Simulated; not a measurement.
# IrO6Ba2CaHo2Os4, r2SCAN: a self-consistent calculation at fixed positions

Program: an electronic-structure code (development build), plane waves with its own PAW datasets. The cell is a stack of two films. It was generated, and needn't be a real material.

## Input

Lengths are in Å, energies in eV and positions fractional. Keys for the starting density, mixing and convergence are left out.

```yaml
crystal:
  lattice:
    - [5.545978, 0.143494, 0.082139]
    - [2.897258, 4.816563, 0.277155]
    - [0.146157, 0.485075, 9.908731]
  atoms:
    - { symbol: Ir, position: [0.790616, 0.737803, 0.202456] }
    - { symbol: O, position: [0.94734, 0.419975, 0.073286] }
    - { symbol: O, position: [0.477851, 0.883456, 0.077183] }
    - { symbol: O, position: [0.642731, 0.03823, 0.321794] }
    - { symbol: O, position: [0.10859, 0.585549, 0.32159] }
    - { symbol: O, position: [0.631473, 0.581835, 0.327341] }
    - { symbol: O, position: [0.951971, 0.894236, 0.071402] }
    - { symbol: Ba, position: [0.462769, 0.403929, 0.068364] }
    - { symbol: Ba, position: [0.123774, 0.068644, 0.331737] }
    - { symbol: Ca, position: [0.466662, 0.392348, 0.463004] }
    - { symbol: Ho, position: [0.008105, 0.247498, 0.644885] }
    - { symbol: Ho, position: [0.34653, 0.574646, 0.74038] }
    - { symbol: Os, position: [0.857321, 0.07773, 0.882827] }
    - { symbol: Os, position: [0.840795, 0.583162, 0.885142] }
    - { symbol: Os, position: [0.346493, 0.078996, 0.880559] }
    - { symbol: Os, position: [0.670231, 0.922523, 0.690958] }
kpoints:
  mp_grid: { grid: [4, 4, 2], shift: [0.0, 0.0, 0.5] }
magnetization:
  spin_polarized: false
scf:
  occupations: { method: fermi_dirac, width: 0.0141 }
  lower_state_search: standard
hamiltonian:
  pseudopotentials: { kind: paw }
  xc: r2scan
basis:
  ecutwfc: 500
```

## Result

- Free energy: -97354.0110 eV per cell, -6084.6257 eV per atom (its zero depends on the PAW datasets)
- Energy extrapolated to zero smearing: -97353.9945 eV per cell
- Valence electrons: 189
- k-points at the start of the run: 16
- Spin: not polarised

Electrons near each atom are the smooth valence density's integral over a sphere (radii in Å: Ir 1.40, O 0.95, Ba 1.40, Ca 1.40, Ho 1.40, Os 1.40). The spheres may overlap, only waves up to 11 Å⁻¹ are summed, and the values aren't ionic charges.

| Atom | Electrons |
|---|---|
| Ir 1 | 16.97 |
| O 2 | 5.74 |
| O 3 | 5.75 |
| O 4 | 5.70 |
| O 5 | 5.76 |
| O 6 | 5.77 |
| O 7 | 5.77 |
| Ba 8 | 7.56 |
| Ba 9 | 7.42 |
| Ca 10 | 8.83 |
| Ho 11 | 19.17 |
| Ho 12 | 19.07 |
| Os 13 | 15.12 |
| Os 14 | 15.17 |
| Os 15 | 15.07 |
| Os 16 | 15.02 |

Long-wave Fourier components of the smooth valence density, as its integral over the cell times exp(-iG·r), in electrons:

| h k l | d, Å | Re | Im |
|---|---|---|---|
| 0 0 1 | 9.870 | 21.9 | 27.6 |
| 0 0 2 | 4.935 | -31.3 | 7.30 |
| 1 1 0 | 4.886 | -15.8 | -0.27 |
| 0 1 0 | 4.723 | 0.41 | 1.70 |
| 1 0 0 | 4.677 | 4.99 | 19.0 |
| 1 1 1 | 4.512 | -6.06 | 9.19 |
| 0 1 1 | 4.432 | 25.3 | 16.6 |
| 1 0 -1 | 4.271 | -6.29 | 9.67 |
| 1 1 -1 | 4.257 | -18.5 | -10.4 |
| 1 0 1 | 4.184 | 15.2 | 11.3 |
| 0 1 -1 | 4.108 | -9.24 | 7.12 |
| 1 1 2 | 3.606 | 0.96 | -1.68 |
| 0 1 2 | 3.591 | 4.60 | -16.9 |
| 1 0 -2 | 3.441 | -0.95 | 4.77 |

This state isn't known to be the ground state.
